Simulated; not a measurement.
# Al2SiCMg, PBE: a self-consistent calculation at fixed positions

Program: an electronic-structure code (development build), plane waves with its own PAW datasets. The cell is a crystal's, with a point defect. It was generated, and needn't be a real material.

## Input

Lengths are in Å, energies in eV and positions fractional. Keys for the starting density, mixing and convergence are left out.

```yaml
crystal:
  lattice:
    - [3.486891, 0.0263, 0.033347]
    - [-1.720669, 2.996443, 0.043204]
    - [0.057441, 0.119097, 5.803158]
  atoms:
    - { symbol: Al, position: [0.301103, 0.718053, 0.38211] }
    - { symbol: Al, position: [0.674268, 0.309248, 0.602381] }
    - { symbol: Si, position: [0.364488, 0.713452, 0.719425] }
    - { symbol: C, position: [0.605601, 0.366967, 0.223679] }
    - { symbol: Mg, position: [0.980735, 0.986593, 0.999897] }
kpoints:
  mp_grid: { grid: [6, 6, 3], shift: [0.5, 0.0, 0.5] }
magnetization:
  spin_polarized: false
scf:
  occupations: { method: gaussian, width: 0.0936 }
hamiltonian:
  pseudopotentials: { kind: paw }
  xc: pbe
basis:
  ecutwfc: 420
```

## Result

- Free energy: -3879.2130 eV per cell, -775.8426 eV per atom (its zero depends on the PAW datasets)
- Energy extrapolated to zero smearing: -3879.2118 eV per cell
- Valence electrons: 24
- k-points at the start of the run: 54
- Spin: not polarised

Electrons near each atom are the smooth valence density's integral over a sphere (radii in Å: Al 1.40, Si 1.40, C 1.06, Mg 1.40). The spheres may overlap, only waves up to 11 Å⁻¹ are summed, and the values aren't ionic charges.

| Atom | Electrons |
|---|---|
| Al 1 | 3.15 |
| Al 2 | 3.50 |
| Si 3 | 4.60 |
| C 4 | 3.74 |
| Mg 5 | 9.26 |

Long-wave Fourier components of the smooth valence density, as its integral over the cell times exp(-iG·r), in electrons:

| h k l | d, Å | Re | Im |
|---|---|---|---|
| 0 0 1 | 5.799 | 5.82 | -0.73 |
| 1 0 0 | 3.035 | 3.76 | 1.42 |
| 0 1 0 | 3.007 | 4.87 | 0.02 |
| 1 -1 0 | 2.997 | 5.64 | -1.36 |
| 0 0 2 | 2.899 | 3.98 | -1.36 |
| 1 0 1 | 2.731 | 8.50 | 2.31 |
| 0 1 1 | 2.715 | 4.63 | 1.32 |
| 1 -1 -1 | 2.667 | 9.79 | 0.41 |
| 1 -1 1 | 2.659 | 4.76 | -0.88 |
| 1 0 -1 | 2.649 | 5.16 | 0.16 |
| 0 1 -1 | 2.627 | 8.54 | -1.12 |
| 1 0 2 | 2.136 | 7.13 | 0.45 |
| 0 1 2 | 2.131 | 6.76 | 1.72 |
| 1 -1 -2 | 2.088 | 5.99 | 1.28 |

This state isn't known to be the ground state.
